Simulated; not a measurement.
# Pd2LaGa3, a composed functional: a self-consistent calculation at fixed positions

Program: an electronic-structure code (development build), plane waves with its own PAW datasets. The cell is a known structure type with other elements put in, then strained and with its atoms displaced. It was generated, and needn't be a real material.

## Input

Lengths are in Å, energies in eV and positions fractional. Keys for the starting density, mixing and convergence are left out.

```yaml
crystal:
  lattice:
    - [5.460604, -0.056169, -0.105449]
    - [-2.778946, 4.67908, 0.074084]
    - [-0.08312, 0.019441, 3.959465]
  atoms:
    - { symbol: Pd, position: [0.333122, 0.667359, 0.990443] }
    - { symbol: Pd, position: [0.676152, 0.31851, 0.00422] }
    - { symbol: La, position: [0.997995, 0.002356, 0.021626] }
    - { symbol: Ga, position: [0.516522, 0.00466, 0.477152] }
    - { symbol: Ga, position: [0.4596, 0.471337, 0.491147] }
    - { symbol: Ga, position: [0.005454, 0.482043, 0.465239] }
kpoints:
  mp_grid: { grid: [2, 2, 3], shift: [0, 0, 0] }
magnetization:
  spin_polarized: false
scf:
  occupations: { method: fermi_dirac }
hamiltonian:
  pseudopotentials: { kind: paw }
  xc:
    exchange: pbe
    correlation: pbe
    exx: { coeff: 0.483, omega: 0.221 }
basis:
  ecutwfc: 420
```

## Result

The hybrid ran on the mesh above. Its free energy and density were then corrected to a 4×4×5 mesh, by adding the change that a PBE run showed between the two meshes.

- Free energy: -31571.3049 eV per cell, -5261.8841 eV per atom (its zero depends on the PAW datasets)
- Valence electrons: 86
- k-points at the start of the run: 8
- Spin: not polarised

Electrons near each atom are the smooth valence density's integral over a sphere (radii in Å: Pd 1.40, La 1.40, Ga 1.40). The spheres may overlap, only waves up to 11 Å⁻¹ are summed, and the values aren't ionic charges.

| Atom | Electrons |
|---|---|
| Pd 1 | 17.81 |
| Pd 2 | 17.76 |
| La 3 | 8.20 |
| Ga 4 | 12.47 |
| Ga 5 | 12.32 |
| Ga 6 | 12.50 |

Long-wave Fourier components of the smooth valence density, as its integral over the cell times exp(-iG·r), in electrons:

| h k l | d, Å | Re | Im |
|---|---|---|---|
| 1 -1 0 | 4.749 | -20.9 | 4.72 |
| 1 0 0 | 4.665 | -17.8 | -1.51 |
| 0 1 0 | 4.650 | -17.4 | -4.27 |
| 0 0 1 | 3.957 | 3.04 | -4.65 |
| 1 -1 -1 | 3.101 | -0.19 | -3.68 |
| 1 0 -1 | 3.063 | 0.87 | 3.03 |
| 0 1 1 | 3.027 | 0.68 | 2.80 |
| 0 1 -1 | 3.001 | 3.22 | 1.95 |
| 1 -1 1 | 2.983 | -1.08 | 0.49 |
| 1 0 1 | 2.974 | 2.47 | 1.14 |
| 2 -1 0 | 2.728 | 16.4 | -4.84 |
| 1 -2 0 | 2.719 | 15.5 | -3.28 |
| 1 1 0 | 2.672 | 15.0 | 4.34 |
| 2 -2 0 | 2.374 | 18.9 | -1.15 |

This state isn't known to be the ground state.
